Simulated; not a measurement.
# Ta4O10, a composed functional: a self-consistent calculation at fixed positions

Program: an electronic-structure code (development build), plane waves with its own PAW datasets. The cell is strained, with displaced atoms. It was generated, and needn't be a real material.

## Input

Lengths are in Å, energies in eV and positions fractional. Keys for the starting density, mixing and convergence are left out.

```yaml
crystal:
  lattice:
    - [6.60437668, 2.49669775, 0.05972062]
    - [6.57210721, -2.41169563, -0.06603401]
    - [1.40626612, -0.12974475, -5.4221272]
  atoms:
    - { symbol: Ta, position: [0.39801639, 0.87382867, 0.74942847] }
    - { symbol: Ta, position: [0.11523024, 0.58593977, 0.77064392] }
    - { symbol: Ta, position: [0.61128551, 0.11633136, 0.25656573] }
    - { symbol: Ta, position: [0.88651723, 0.39917005, 0.25297049] }
    - { symbol: O, position: [0.11916638, 0.87430345, 0.73555485] }
    - { symbol: O, position: [0.89519488, 0.09530089, 0.24921486] }
    - { symbol: O, position: [0.4216716, 0.35883243, 0.0015682] }
    - { symbol: O, position: [0.70160462, 0.54482007, 0.44972323] }
    - { symbol: O, position: [0.52782887, 0.6906039, 0.00347328] }
    - { symbol: O, position: [0.3315842, 0.43672529, 0.52279321] }
    - { symbol: O, position: [0.71628995, 0.8720233, 0.65106366] }
    - { symbol: O, position: [0.153718, 0.25287998, 0.85643568] }
    - { symbol: O, position: [0.28493496, 0.13027829, 0.3635432] }
    - { symbol: O, position: [0.8756871, 0.7341107, 0.14176531] }
kpoints:
  mp_grid: { grid: [4, 4, 4], shift: [0.5, 0.0, 0.0] }
magnetization:
  spin_polarized: false
scf:
  occupations: { method: cold, width: 0.016 }
  lower_state_search: "off"
hamiltonian:
  pseudopotentials: { kind: paw }
  xc: { exchange: r2scan, correlation: pbesol }
basis:
  ecutwfc: 500
```

## Result

- Free energy: -45532.2280 eV per cell, -3252.3020 eV per atom (its zero depends on the PAW datasets)
- Energy extrapolated to zero smearing: -45532.2280 eV per cell
- Valence electrons: 112
- k-points at the start of the run: 32
- Spin: not polarised

Electrons near each atom are the smooth valence density's integral over a sphere (radii in Å: Ta 1.40, O 0.95). The spheres may overlap, only waves up to 11 Å⁻¹ are summed, and the values aren't ionic charges.

| Atom | Electrons |
|---|---|
| Ta 1 | 12.72 |
| Ta 2 | 12.38 |
| Ta 3 | 12.13 |
| Ta 4 | 13.61 |
| O 5 | 5.79 |
| O 6 | 5.79 |
| O 7 | 6.03 |
| O 8 | 6.64 |
| O 9 | 6.21 |
| O 10 | 6.00 |
| O 11 | 5.80 |
| O 12 | 5.83 |
| O 13 | 5.81 |
| O 14 | 5.81 |

Long-wave Fourier components of the smooth valence density, as its integral over the cell times exp(-iG·r), in electrons:

| h k l | d, Å | Re | Im |
|---|---|---|---|
| 1 1 0 | 6.375 | -13.1 | 1.03 |
| 0 0 1 | 5.416 | 0.62 | -0.85 |
| 1 1 1 | 4.763 | -0.32 | -0.04 |
| 1 0 0 | 4.616 | -1.85 | -2.04 |
| 0 1 0 | 4.538 | -2.16 | 0.57 |
| 0 1 1 | 3.740 | -24.9 | 2.39 |
| 1 1 -1 | 3.693 | 2.21 | 2.00 |
| 1 0 1 | 3.590 | 26.6 | -3.29 |
| 1 0 -1 | 3.441 | -25.1 | -1.07 |
| 0 1 -1 | 3.265 | 19.1 | 1.70 |
| 2 1 0 | 3.253 | 3.58 | 0.66 |
| 2 2 0 | 3.187 | -26.2 | 0.50 |
| 1 2 0 | 3.172 | 5.99 | 0.08 |
| 2 2 1 | 3.111 | 1.07 | 0.40 |

This state isn't known to be the ground state.
